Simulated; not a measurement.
# PbMnO3, HSE06: a self-consistent calculation at fixed positions

Program: an electronic-structure code (development build), plane waves with its own PAW datasets. The cell is a known structure type with other elements put in, at an estimated volume. It was generated, and needn't be a real material.

## Input

Lengths are in Å, energies in eV and positions fractional. Keys for the starting density, mixing and convergence are left out.

```yaml
crystal:
  lattice:
    - [3.91477037, 0.0, 0.0]
    - [0.0, 3.91477037, 0.0]
    - [0.0, 0.0, 4.19217151]
  atoms:
    - { symbol: Pb, position: [0.0, 0.0, 0.0], spin: 0.0 }
    - { symbol: Mn, position: [0.5, 0.5, 0.54], spin: 4.5 }
    - { symbol: O, position: [0.5, 0.5, 0.118], spin: 0.0 }
    - { symbol: O, position: [0.5, 0.0, 0.621], spin: 0.0 }
    - { symbol: O, position: [0.0, 0.5, 0.621], spin: 0.0 }
kpoints:
  mp_grid: { grid: [5, 5, 4], shift: [0, 0, 0] }
magnetization:
  spin_polarized: true
scf:
  occupations: { method: gaussian, width: 0.2018 }
hamiltonian:
  pseudopotentials: { kind: paw }
  xc: hse06
basis:
  ecutwfc: 420
```

## Result

- Free energy: -17508.3783 eV per cell, -3501.6757 eV per atom (its zero depends on the PAW datasets)
- Energy extrapolated to zero smearing: -17508.3768 eV per cell
- Valence electrons: 47
- k-points at the start of the run: 18
- Spin: collinear
- Total spin moment of the cell: about 3.0 μB

Electrons near each atom are the smooth valence density's integral over a sphere (radii in Å: Pb 1.40, Mn 1.40, O 0.95). The spheres may overlap, only waves up to 11 Å⁻¹ are summed, and the values aren't ionic charges. The spin moments are the program's own, from other spheres that don't overlap.

| Atom | Electrons | Spin moment, μB |
|---|---|---|
| Pb 1 | 11.79 | 0.00 |
| Mn 2 | 15.11 | 2.64 |
| O 3 | 5.66 | 0.01 |
| O 4 | 5.66 | -0.08 |
| O 5 | 5.66 | -0.08 |

Long-wave Fourier components of the smooth valence density, as the integral over the cell of the density times exp(-iG·r), in electrons:

| h k l | d, Å | Re | Im |
|---|---|---|---|
| 0 0 1 | 4.192 | -5.53 | 6.54 |
| 0 1 0 | 3.915 | -7.34 | 0.00 |
| 1 0 0 | 3.915 | -7.34 | 0.00 |
| 0 1 1 | 2.861 | 13.4 | 0.52 |
| 0 1 -1 | 2.861 | 13.4 | -0.52 |
| 1 0 1 | 2.861 | 13.4 | 0.52 |
| 1 0 -1 | 2.861 | 13.4 | -0.52 |
| 1 1 0 | 2.768 | 12.2 | 0.00 |
| 1 -1 0 | 2.768 | 12.2 | 0.00 |
| 1 1 1 | 2.310 | 5.11 | -5.39 |
| 1 1 -1 | 2.310 | 5.11 | 5.39 |
| 1 -1 1 | 2.310 | 5.11 | -5.39 |
| 1 -1 -1 | 2.310 | 5.11 | 5.39 |
| 0 0 2 | 2.096 | 12.1 | -13.4 |

This state isn't known to be the ground state.
